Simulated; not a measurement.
# KYbTe2, a composed functional: a self-consistent calculation at fixed positions

Program: an electronic-structure code (development build), plane waves with its own PAW datasets. The cell is a known structure type with other elements put in, then strained and with its atoms displaced. It was generated, and needn't be a real material.

## Input

Lengths are in Å, energies in eV and positions fractional. Keys for the starting density, mixing and convergence are left out.

```yaml
crystal:
  lattice:
    - [2.155511, 3.717698, 0.006705]
    - [-2.131435, 3.703798, -0.008122]
    - [-2.112174, 1.228457, 7.919778]
  atoms:
    - { symbol: K, position: [0.509535, 0.002828, 0.499582] }
    - { symbol: Yb, position: [0.001411, 0.043447, 0.997666] }
    - { symbol: Te, position: [0.282067, 0.434284, 0.807225] }
    - { symbol: Te, position: [0.735517, 0.552672, 0.210893] }
kpoints:
  mp_grid: { grid: [5, 5, 3], shift: [0.0, 0.5, 0.5] }
magnetization:
  spin_polarized: false
scf:
  occupations: { method: fermi_dirac }
  lower_state_search: "off"
hamiltonian:
  pseudopotentials: { kind: paw }
  xc: { exchange: { rpw86: 0.6, pbe: 0.4 }, correlation: lda }
basis:
  ecutwfc: 420
```

## Result

- Free energy: -29632.2342 eV per cell, -7408.0585 eV per atom (its zero depends on the PAW datasets)
- Energy extrapolated to zero smearing: -29632.1502 eV per cell
- Valence electrons: 65
- k-points at the start of the run: 38
- Spin: not polarised

Electrons near each atom are the smooth valence density's integral over a sphere (radii in Å: K 1.40, Yb 1.40, Te 1.40). The spheres may overlap, only waves up to 11 Å⁻¹ are summed, and the values aren't ionic charges.

| Atom | Electrons |
|---|---|
| K 1 | 7.87 |
| Yb 2 | 22.15 |
| Te 3 | 14.38 |
| Te 4 | 14.32 |

Long-wave Fourier components of the smooth valence density, as its integral over the cell times exp(-iG·r), in electrons:

| h k l | d, Å | Re | Im |
|---|---|---|---|
| 0 0 1 | 7.927 | 23.1 | -0.20 |
| 0 0 2 | 3.964 | 5.92 | 2.77 |
| 1 0 0 | 3.681 | 9.08 | 0.37 |
| 1 1 0 | 3.667 | 6.61 | -4.54 |
| 0 1 1 | 3.654 | 13.2 | -4.60 |
| 1 0 -1 | 3.547 | 2.30 | -0.82 |
| 1 1 1 | 3.542 | 1.52 | -3.64 |
| 0 1 0 | 3.541 | 2.87 | -5.78 |
| 1 0 1 | 3.163 | 40.0 | -2.22 |
| 1 1 -1 | 3.148 | 38.4 | -4.62 |
| 0 1 2 | 3.134 | 40.7 | -5.54 |
| 0 1 -1 | 2.930 | -0.94 | -5.65 |
| 1 1 2 | 2.925 | 3.93 | -2.83 |
| 1 0 -2 | 2.923 | 3.04 | -0.77 |

This state isn't known to be the ground state.
